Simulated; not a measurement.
# K4ZnAs2, PBE: a self-consistent calculation at fixed positions

Program: an electronic-structure code (development build), plane waves with its own PAW datasets. The cell is a slab in vacuum. It was generated, and needn't be a real material.

## Input

Lengths are in Å, energies in eV and positions fractional. Keys for the starting density, mixing and convergence are left out.

```yaml
crystal:
  lattice:
    - [9.493518, 0.0, 0.0]
    - [1.671077, -5.317534, 0.0]
    - [0.0, 0.0, 17.291383]
  atoms:
    - { symbol: K, position: [0.654418, 0.917934, 0.082669] }
    - { symbol: K, position: [0.470582, 0.505472, 0.203786] }
    - { symbol: K, position: [0.173103, 0.654567, 0.03421] }
    - { symbol: K, position: [0.944142, 0.799827, 0.254957] }
    - { symbol: Zn, position: [0.056218, 0.224881, 0.148835] }
    - { symbol: As, position: [0.299849, 0.083989, 0.118299] }
    - { symbol: As, position: [0.811835, 0.321435, 0.163726] }
kpoints:
  mp_grid: { grid: [2, 4, 1], shift: [0.0, 0.0, 0.0] }
magnetization:
  spin_polarized: false
scf:
  occupations: { method: fermi_dirac }
  lower_state_search: "off"
hamiltonian:
  pseudopotentials: { kind: paw }
  xc: pbe
basis:
  ecutwfc: 420
```

## Result

- Free energy: -19184.4265 eV per cell, -2740.6324 eV per atom (its zero depends on the PAW datasets)
- Energy extrapolated to zero smearing: -19184.4166 eV per cell
- Valence electrons: 78
- k-points at the start of the run: 6
- Spin: not polarised

Electrons near each atom are the smooth valence density's integral over a sphere (radii in Å: K 1.40, Zn 1.40, As 1.40). The spheres may overlap, only waves up to 11 Å⁻¹ are summed, and the values aren't ionic charges.

| Atom | Electrons |
|---|---|
| K 1 | 7.83 |
| K 2 | 7.83 |
| K 3 | 7.82 |
| K 4 | 7.82 |
| Zn 5 | 11.46 |
| As 6 | 14.02 |
| As 7 | 14.06 |

Long-wave Fourier components of the smooth valence density, as its integral over the cell times exp(-iG·r), in electrons:

| h k l | d, Å | Re | Im |
|---|---|---|---|
| 0 0 1 | 17.291 | 44.2 | -55.9 |
| 1 0 0 | 9.057 | 10.5 | -3.52 |
| 0 0 2 | 8.646 | -12.4 | -52.7 |
| 1 0 1 | 8.023 | 5.19 | -16.0 |
| 1 0 -1 | 8.023 | 0.93 | 1.45 |
| 1 0 2 | 6.254 | -9.45 | -13.9 |
| 1 0 -2 | 6.254 | -1.91 | -6.91 |
| 0 0 3 | 5.764 | -31.0 | -14.7 |
| 1 1 0 | 5.337 | 0.61 | -11.8 |
| 0 1 0 | 5.317 | 4.68 | -13.0 |
| 1 1 1 | 5.100 | -15.9 | -12.0 |
| 1 1 -1 | 5.100 | 7.62 | -5.62 |
| 0 1 1 | 5.083 | -7.36 | -10.4 |
| 0 1 -1 | 5.083 | 18.9 | -6.89 |

This state isn't known to be the ground state.
